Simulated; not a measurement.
# Nb2S2C, PBE0: a self-consistent calculation at fixed positions

Program: an electronic-structure code (development build), plane waves with its own PAW datasets. The cell is strained, with displaced atoms. It was generated, and needn't be a real material.

## Input

Lengths are in Å, energies in eV and positions fractional. Keys for the starting density, mixing and convergence are left out.

```yaml
crystal:
  lattice:
    - [3.339427, 0.000107, 0.001713]
    - [-1.66962, 2.87305, 0.010537]
    - [0.00448, 0.034397, 8.78129]
  atoms:
    - { symbol: Nb, position: [0.353784, 0.671442, 0.129881], spin: 1.0 }
    - { symbol: Nb, position: [0.705941, 0.324939, 0.834278], spin: 1.0 }
    - { symbol: S, position: [0.393505, 0.669883, 0.702171] }
    - { symbol: S, position: [0.607957, 0.245773, 0.356682] }
    - { symbol: C, position: [0.981085, 0.001533, 0.997168] }
kpoints:
  mp_grid: { grid: [4, 4, 1], shift: [0, 0, 0] }
magnetization:
  spin_polarized: true
scf:
  occupations: { method: fermi_dirac }
hamiltonian:
  pseudopotentials: { kind: paw }
  xc: pbe0
basis:
  ecutwfc: 420
```

## Result

The hybrid ran on the mesh above. Its free energy and density were then corrected to a 6×6×2 mesh, by adding the change that a PBE run showed between the two meshes.

- Free energy: -11166.6138 eV per cell, -2233.3228 eV per atom (its zero depends on the PAW datasets)
- Valence electrons: 42
- k-points at the start of the run: 10
- Spin: collinear, with every site's spin moment under 0.01 μB

Electrons near each atom are the smooth valence density's integral over a sphere (radii in Å: Nb 1.40, S 1.32, C 1.06). The spheres may overlap, only waves up to 11 Å⁻¹ are summed, and the values aren't ionic charges.

| Atom | Electrons |
|---|---|
| Nb 1 | 11.22 |
| Nb 2 | 11.81 |
| S 3 | 5.93 |
| S 4 | 5.14 |
| C 5 | 3.84 |

Long-wave Fourier components of the smooth valence density, as its integral over the cell times exp(-iG·r), in electrons:

| h k l | d, Å | Re | Im |
|---|---|---|---|
| 0 0 1 | 8.781 | 12.8 | 2.58 |
| 0 0 2 | 4.391 | -6.23 | 0.74 |
| 0 0 3 | 2.927 | -4.94 | -6.56 |
| 1 0 0 | 2.887 | -7.23 | 1.37 |
| 1 -1 0 | 2.887 | -7.07 | 2.36 |
| 0 1 0 | 2.873 | -4.74 | -0.36 |
| 1 0 1 | 2.747 | -5.77 | 0.39 |
| 1 -1 -1 | 2.745 | -4.92 | 3.61 |
| 1 -1 1 | 2.740 | 3.21 | 1.11 |
| 1 0 -1 | 2.739 | 6.39 | -1.41 |
| 0 1 1 | 2.737 | 4.00 | 0.26 |
| 0 1 -1 | 2.724 | -5.78 | 3.00 |
| 1 0 2 | 2.418 | -5.73 | 0.10 |
| 1 -1 -2 | 2.416 | -5.41 | 2.57 |

This state isn't known to be the ground state.
